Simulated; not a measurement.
# O3TiLa, PBE: a self-consistent calculation at fixed positions

Program: an electronic-structure code (development build), plane waves with its own PAW datasets. The cell is strained, with displaced atoms. It was generated, and needn't be a real material.

## Input

Lengths are in Å, energies in eV and positions fractional. Keys for the starting density, mixing and convergence are left out.

```yaml
crystal:
  lattice:
    - [3.928241, 0.041205, 0.032594]
    - [0.041205, 3.895434, 0.031181]
    - [0.032594, 0.031181, 3.870629]
  atoms:
    - { symbol: O, position: [0.473197, 0.575683, 0.034481] }
    - { symbol: O, position: [0.994116, 0.493398, 0.484703] }
    - { symbol: O, position: [0.551819, 0.016356, 0.581738] }
    - { symbol: Ti, position: [0.482091, 0.582004, 0.513634] }
    - { symbol: La, position: [0.017359, 0.979341, 0.997332] }
kpoints:
  mp_grid: { grid: [5, 5, 5], shift: [0.5, 0.5, 0.0] }
magnetization:
  spin_polarized: false
scf:
  occupations: { method: fermi_dirac }
  lower_state_search: "off"
hamiltonian:
  pseudopotentials: { kind: paw }
  xc: pbe
basis:
  ecutwfc: 420
```

## Result

- Free energy: -10459.3822 eV per cell, -2091.8764 eV per atom (its zero depends on the PAW datasets)
- Energy extrapolated to zero smearing: -10459.3451 eV per cell
- Valence electrons: 41
- k-points at the start of the run: 63
- Spin: not polarised

Electrons near each atom are the smooth valence density's integral over a sphere (radii in Å: O 0.95, Ti 1.40, La 1.40). The spheres may overlap, only waves up to 11 Å⁻¹ are summed, and the values aren't ionic charges.

| Atom | Electrons |
|---|---|
| O 1 | 5.80 |
| O 2 | 5.73 |
| O 3 | 5.81 |
| Ti 4 | 12.54 |
| La 5 | 8.29 |

Long-wave Fourier components of the smooth valence density, as the integral over the cell of the density times exp(-iG·r), in electrons:

| h k l | d, Å | Re | Im |
|---|---|---|---|
| 1 0 0 | 3.927 | -7.57 | -0.66 |
| 0 1 0 | 3.894 | -6.37 | 6.69 |
| 0 0 1 | 3.870 | -7.37 | 1.76 |
| 1 1 0 | 2.795 | 5.85 | -2.51 |
| 1 0 1 | 2.779 | 4.68 | -3.71 |
| 0 1 1 | 2.767 | 6.55 | 2.46 |
| 1 -1 0 | 2.737 | 3.80 | 6.70 |
| 1 0 -1 | 2.734 | 5.99 | 0.34 |
| 0 1 -1 | 2.724 | 5.73 | -3.28 |
| 1 1 1 | 2.291 | 6.03 | -1.34 |
| 1 1 -1 | 2.241 | 7.39 | 1.69 |
| 1 -1 1 | 2.235 | 6.62 | -3.95 |
| 1 -1 -1 | 2.234 | 7.01 | -0.84 |
| 2 0 0 | 1.964 | 14.0 | 0.15 |

This state isn't known to be the ground state.
